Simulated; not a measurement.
# Al2Cr4F8, PBEsol: a self-consistent calculation at fixed positions

Program: an electronic-structure code (development build), plane waves with its own PAW datasets. The cell is a known structure type with other elements put in, at an estimated volume. It was generated, and needn't be a real material.

## Input

Lengths are in Å, energies in eV and positions fractional. Keys for the starting density, mixing and convergence are left out.

```yaml
crystal:
  lattice:
    - [0.0, 4.31496275, 4.31496275]
    - [4.31496275, 0.0, 4.31496275]
    - [4.31496275, 4.31496275, 0.0]
  atoms:
    - { symbol: Al, position: [0.0, 0.0, 0.0] }
    - { symbol: Al, position: [0.25, 0.25, 0.25] }
    - { symbol: Cr, position: [0.625, 0.625, 0.625] }
    - { symbol: Cr, position: [0.125, 0.625, 0.625] }
    - { symbol: Cr, position: [0.625, 0.625, 0.125] }
    - { symbol: Cr, position: [0.625, 0.125, 0.625] }
    - { symbol: F, position: [0.376, 0.376, 0.376] }
    - { symbol: F, position: [0.378, 0.874, 0.874] }
    - { symbol: F, position: [0.376, 0.376, 0.872] }
    - { symbol: F, position: [0.874, 0.378, 0.874] }
    - { symbol: F, position: [0.872, 0.376, 0.376] }
    - { symbol: F, position: [0.874, 0.874, 0.874] }
    - { symbol: F, position: [0.376, 0.872, 0.376] }
    - { symbol: F, position: [0.874, 0.874, 0.378] }
kpoints:
  mp_grid: { grid: [4, 4, 4], shift: [0.0, 0.0, 0.0] }
magnetization:
  spin_polarized: false
scf:
  occupations: { method: cold, width: 0.1024 }
  lower_state_search: "off"
hamiltonian:
  pseudopotentials: { kind: paw }
  xc: pbesol
basis:
  ecutwfc: 420
```

## Result

- Free energy: -20838.0195 eV per cell, -1488.4300 eV per atom (its zero depends on the PAW datasets)
- Energy extrapolated to zero smearing: -20838.0031 eV per cell
- Valence electrons: 118
- k-points at the start of the run: 8
- Spin: not polarised

Electrons near each atom are the smooth valence density's integral over a sphere (radii in Å: Al 1.40, Cr 1.40, F 0.96). The spheres may overlap, only waves up to 11 Å⁻¹ are summed, and the values aren't ionic charges.

| Atom | Electrons |
|---|---|
| Al 1 | 2.98 |
| Al 2 | 2.98 |
| Cr 3 | 13.38 |
| Cr 4 | 13.38 |
| Cr 5 | 13.38 |
| Cr 6 | 13.38 |
| F 7 | 6.74 |
| F 8 | 6.74 |
| F 9 | 6.74 |
| F 10 | 6.74 |
| F 11 | 6.74 |
| F 12 | 6.74 |
| F 13 | 6.74 |
| F 14 | 6.74 |

Long-wave Fourier components of the smooth valence density, as its integral over the cell times exp(-iG·r), in electrons:

| h k l | d, Å | Re | Im |
|---|---|---|---|
| 0 0 1 | 4.982 | -15.6 | 15.6 |
| 0 1 0 | 4.982 | -15.6 | 15.6 |
| 1 0 0 | 4.982 | -15.6 | 15.6 |
| 1 1 1 | 4.982 | -15.6 | -15.6 |
| 0 1 -1 | 3.051 | 0.97 | 0.00 |
| 1 0 -1 | 3.051 | 0.97 | 0.00 |
| 1 1 2 | 3.051 | 0.97 | 0.00 |
| 1 2 1 | 3.051 | 0.97 | 0.00 |
| 1 -1 0 | 3.051 | 0.97 | 0.00 |
| 2 1 1 | 3.051 | 0.97 | 0.00 |
| 0 1 2 | 2.602 | 12.1 | 12.1 |
| 0 2 1 | 2.602 | 12.1 | 12.1 |
| 1 0 2 | 2.602 | 12.1 | 12.1 |
| 1 1 -1 | 2.602 | 12.1 | -12.1 |

This state isn't known to be the ground state.
